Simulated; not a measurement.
# Se6Yb2Nd2, r2SCAN: a self-consistent calculation at fixed positions

Program: an electronic-structure code (development build), plane waves with its own PAW datasets. The cell is strained, with displaced atoms. It was generated, and needn't be a real material.

## Input

Lengths are in Å, energies in eV and positions fractional. Keys for the starting density, mixing and convergence are left out.

```yaml
crystal:
  lattice:
    - [3.982639, 0.041708, 0.008287]
    - [1.923325, -6.527674, 0.005839]
    - [-0.020418, 0.002562, -10.196275]
  atoms:
    - { symbol: Se, position: [0.080693, 0.831307, 0.754133] }
    - { symbol: Se, position: [0.899334, 0.170942, 0.257047] }
    - { symbol: Yb, position: [0.014417, 0.990043, 0.998846] }
    - { symbol: Yb, position: [0.989685, 0.001251, 0.507381] }
    - { symbol: Se, position: [0.324673, 0.280296, 0.926688] }
    - { symbol: Se, position: [0.643432, 0.70647, 0.431392] }
    - { symbol: Se, position: [0.622782, 0.695575, 0.067815] }
    - { symbol: Se, position: [0.366573, 0.273034, 0.560287] }
    - { symbol: Nd, position: [0.776295, 0.496647, 0.747392] }
    - { symbol: Nd, position: [0.295864, 0.486105, 0.256041] }
kpoints:
  mp_grid: { grid: [5, 3, 2], shift: [0.0, 0.0, 0.0] }
magnetization:
  spin_polarized: false
scf:
  occupations: { method: fermi_dirac }
  lower_state_search: standard
hamiltonian:
  pseudopotentials: { kind: paw }
  xc: r2scan
basis:
  ecutwfc: 500
```

## Result

- Free energy: -75184.9989 eV per cell, -7518.4999 eV per atom (its zero depends on the PAW datasets)
- Energy extrapolated to zero smearing: -75184.4861 eV per cell
- Valence electrons: 172
- k-points at the start of the run: 16
- Spin: not polarised

Electrons near each atom are the smooth valence density's integral over a sphere (radii in Å: Se 1.40, Yb 1.40, Nd 1.40). The spheres may overlap, only waves up to 11 Å⁻¹ are summed, and the values aren't ionic charges.

| Atom | Electrons |
|---|---|
| Se 1 | 15.16 |
| Se 2 | 15.15 |
| Yb 3 | 22.01 |
| Yb 4 | 22.05 |
| Se 5 | 15.10 |
| Se 6 | 15.08 |
| Se 7 | 15.09 |
| Se 8 | 15.15 |
| Nd 9 | 11.38 |
| Nd 10 | 11.41 |

Long-wave Fourier components of the smooth valence density, as its integral over the cell times exp(-iG·r), in electrons:

| h k l | d, Å | Re | Im |
|---|---|---|---|
| 0 0 1 | 10.196 | -1.44 | 0.98 |
| 0 1 0 | 6.548 | 20.8 | -1.13 |
| 0 1 -1 | 5.511 | 2.02 | -0.18 |
| 0 1 1 | 5.508 | -3.87 | 5.60 |
| 0 0 2 | 5.098 | 29.3 | 2.43 |
| 0 1 -2 | 4.024 | 33.2 | 2.24 |
| 0 1 2 | 4.021 | 36.2 | 0.13 |
| 1 0 0 | 3.832 | 26.1 | -0.87 |
| 1 1 0 | 3.788 | 28.7 | -2.56 |
| 1 0 -1 | 3.591 | -12.0 | -12.1 |
| 1 0 1 | 3.583 | 14.9 | 1.30 |
| 1 1 -1 | 3.555 | 11.9 | 0.01 |
| 1 1 1 | 3.546 | -11.4 | -8.90 |
| 0 0 3 | 3.399 | -0.57 | 2.39 |

This state isn't known to be the ground state.
